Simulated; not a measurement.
# Tl2Hg2, PBE: a self-consistent calculation at fixed positions

Program: an electronic-structure code (development build), plane waves with its own PAW datasets. The cell is strained, with displaced atoms. It was generated, and needn't be a real material.

## Input

Lengths are in Å, energies in eV and positions fractional. Keys for the starting density, mixing and convergence are left out.

```yaml
crystal:
  lattice:
    - [7.462086, -0.023096, 0.011171]
    - [-0.011548, 3.731214, 0.002266]
    - [0.005585, 0.002266, 3.729234]
  atoms:
    - { symbol: Tl, position: [0.272384, 0.540917, 0.49569] }
    - { symbol: Tl, position: [0.777756, 0.477851, 0.343123] }
    - { symbol: Hg, position: [0.007843, 0.113506, 0.100365] }
    - { symbol: Hg, position: [0.496691, 0.921196, 0.962602] }
kpoints:
  mp_grid: { grid: [3, 5, 5], shift: [0.5, 0.0, 0.0] }
magnetization:
  spin_polarized: false
scf:
  occupations: { method: cold, width: 0.1194 }
  lower_state_search: "off"
hamiltonian:
  pseudopotentials: { kind: paw }
  xc: pbe
basis:
  ecutwfc: 420
```

## Result

- Free energy: -50513.3420 eV per cell, -12628.3355 eV per atom (its zero depends on the PAW datasets)
- Energy extrapolated to zero smearing: -50513.3409 eV per cell
- Valence electrons: 66
- k-points at the start of the run: 38
- Spin: not polarised

Electrons near each atom are the smooth valence density's integral over a sphere (radii in Å: Tl 1.40, Hg 1.40). The spheres may overlap, only waves up to 11 Å⁻¹ are summed, and the values aren't ionic charges.

| Atom | Electrons |
|---|---|
| Tl 1 | 11.31 |
| Tl 2 | 11.45 |
| Hg 3 | 18.77 |
| Hg 4 | 18.60 |

Long-wave Fourier components of the smooth valence density, as its integral over the cell times exp(-iG·r), in electrons:

| h k l | d, Å | Re | Im |
|---|---|---|---|
| 1 0 0 | 7.462 | 0.35 | -1.35 |
| 0 1 0 | 3.731 | 7.36 | -1.63 |
| 2 0 0 | 3.731 | 13.1 | 4.38 |
| 0 0 1 | 3.729 | 12.8 | -12.4 |
| 1 -1 0 | 3.345 | -4.66 | 14.9 |
| 1 0 1 | 3.340 | 3.84 | -9.63 |
| 1 0 -1 | 3.332 | -7.68 | 14.8 |
| 1 1 0 | 3.329 | 0.70 | -16.6 |
| 2 -1 0 | 2.647 | 30.3 | -1.35 |
| 2 0 1 | 2.642 | 29.4 | -2.32 |
| 0 1 1 | 2.639 | 19.0 | 0.59 |
| 0 1 -1 | 2.636 | 31.3 | -4.14 |
| 2 0 -1 | 2.634 | 27.4 | -4.00 |
| 2 1 0 | 2.630 | 27.9 | -6.58 |

This state isn't known to be the ground state.
